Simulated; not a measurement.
# B2LiRh, r2SCAN: a self-consistent calculation at fixed positions

Program: an electronic-structure code (development build), plane waves with its own PAW datasets. The cell is a known structure type with other elements put in, then strained and with its atoms displaced. It was generated, and needn't be a real material.

## Input

Lengths are in Å, energies in eV and positions fractional. Keys for the starting density, mixing and convergence are left out.

```yaml
crystal:
  lattice:
    - [0.047263, 2.568327, 2.613011]
    - [2.656149, 0.041644, 2.61863]
    - [2.674511, 2.592307, 0.023282]
  atoms:
    - { symbol: B, position: [0.2322, 0.257084, 0.258041] }
    - { symbol: B, position: [0.734376, 0.749157, 0.759345] }
    - { symbol: Li, position: [0.999537, 0.998103, 0.001542] }
    - { symbol: Rh, position: [0.504307, 0.503124, 0.498749] }
kpoints:
  mp_grid: { grid: [6, 6, 6], shift: [0.0, 0.0, 0.0] }
magnetization:
  spin_polarized: false
scf:
  occupations: { method: fermi_dirac }
  lower_state_search: "off"
hamiltonian:
  pseudopotentials: { kind: paw }
  xc: r2scan
basis:
  ecutwfc: 500
```

## Result

- Free energy: -6932.7716 eV per cell, -1733.1929 eV per atom (its zero depends on the PAW datasets)
- Energy extrapolated to zero smearing: -6932.7503 eV per cell
- Valence electrons: 26
- k-points at the start of the run: 112
- Spin: not polarised

Electrons near each atom are the smooth valence density's integral over a sphere (radii in Å: B 1.15, Li 1.40, Rh 1.40). The spheres may overlap, only waves up to 11 Å⁻¹ are summed, and the values aren't ionic charges.

| Atom | Electrons |
|---|---|
| B 1 | 2.73 |
| B 2 | 2.72 |
| Li 3 | 3.96 |
| Rh 4 | 16.90 |

Long-wave Fourier components of the smooth valence density, as its integral over the cell times exp(-iG·r), in electrons:

| h k l | d, Å | Re | Im |
|---|---|---|---|
| 1 1 1 | 3.047 | -8.87 | 0.44 |
| 0 0 1 | 3.011 | -8.81 | -0.11 |
| 0 1 0 | 2.982 | -8.82 | 0.24 |
| 1 0 0 | 2.974 | -8.71 | 0.31 |
| 0 1 1 | 2.641 | 9.25 | 0.06 |
| 1 1 0 | 2.604 | 9.14 | -0.61 |
| 1 0 1 | 2.559 | 9.02 | -0.30 |
| 1 2 1 | 1.864 | 7.86 | -0.31 |
| 1 1 2 | 1.861 | 7.83 | -0.20 |
| 1 0 -1 | 1.844 | 7.68 | -0.08 |
| 2 1 1 | 1.831 | 7.58 | -0.27 |
| 0 1 -1 | 1.819 | 7.50 | -0.10 |
| 1 -1 0 | 1.815 | 7.46 | 0.02 |
| 1 2 2 | 1.603 | -3.06 | 0.20 |

This state isn't known to be the ground state.
